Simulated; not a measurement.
# PrPd3, HSE06: a self-consistent calculation at fixed positions

Program: an electronic-structure code (development build), plane waves with its own PAW datasets. The cell matches entry 1523654 of the Crystallography Open Database, at 1.020 times its volume per atom.

## Input

Lengths are in Å, energies in eV and positions fractional. Keys for the starting density, mixing and convergence are left out.

```yaml
crystal:
  lattice:
    - [4.16498657, 0.0, 0.0]
    - [0.0, 4.16498657, 0.0]
    - [0.0, 0.0, 4.16498657]
  atoms:
    - { symbol: Pr, position: [0.0, 0.0, 0.0], spin: 2.0 }
    - { symbol: Pd, position: [0.0, 0.5, 0.5], spin: 1.0 }
    - { symbol: Pd, position: [0.5, 0.0, 0.5], spin: 1.0 }
    - { symbol: Pd, position: [0.5, 0.5, 0.0], spin: 1.0 }
kpoints:
  mp_grid: { grid: [4, 4, 4], shift: [0, 0, 0] }
magnetization:
  spin_polarized: true
scf:
  occupations: { method: fermi_dirac }
hamiltonian:
  pseudopotentials: { kind: paw }
  xc: hse06
basis:
  ecutwfc: 420
```

## Result

- Free energy: -27867.4128 eV per cell, -6966.8532 eV per atom (its zero depends on the PAW datasets)
- Energy extrapolated to zero smearing: -27867.3999 eV per cell
- Valence electrons: 67
- k-points at the start of the run: 10
- Spin: collinear
- Total spin moment of the cell: about 2.0 μB

Electrons near each atom are the smooth valence density's integral over a sphere (radii in Å: Pr 1.40, Pd 1.40). The spheres may overlap, only waves up to 11 Å⁻¹ are summed, and the values aren't ionic charges. The spin moments are the program's own, from other spheres that don't overlap.

| Atom | Electrons | Spin moment, μB |
|---|---|---|
| Pr 1 | 10.51 | 1.99 |
| Pd 2 | 17.36 | -0.01 |
| Pd 3 | 17.36 | -0.01 |
| Pd 4 | 17.36 | -0.01 |

Long-wave Fourier components of the smooth valence density, as its integral over the cell times exp(-iG·r), in electrons:

| h k l | d, Å | Re | Im |
|---|---|---|---|
| 0 0 1 | 4.165 | -6.27 | 0.00 |
| 0 1 0 | 4.165 | -6.25 | 0.00 |
| 1 0 0 | 4.165 | -6.27 | 0.00 |
| 0 1 1 | 2.945 | -6.09 | 0.00 |
| 0 1 -1 | 2.945 | -6.09 | 0.00 |
| 1 0 1 | 2.945 | -6.09 | 0.00 |
| 1 0 -1 | 2.945 | -6.09 | 0.00 |
| 1 1 0 | 2.945 | -6.09 | 0.00 |
| 1 -1 0 | 2.945 | -6.09 | 0.00 |
| 1 1 1 | 2.405 | 32.2 | 0.00 |
| 1 1 -1 | 2.405 | 32.2 | 0.00 |
| 1 -1 1 | 2.405 | 32.2 | 0.00 |
| 1 -1 -1 | 2.405 | 32.2 | 0.00 |
| 0 0 2 | 2.083 | 26.3 | 0.00 |

This state isn't known to be the ground state. A hybrid can settle in a wrong state on a partly filled d or f shell, so these values are doubtful.
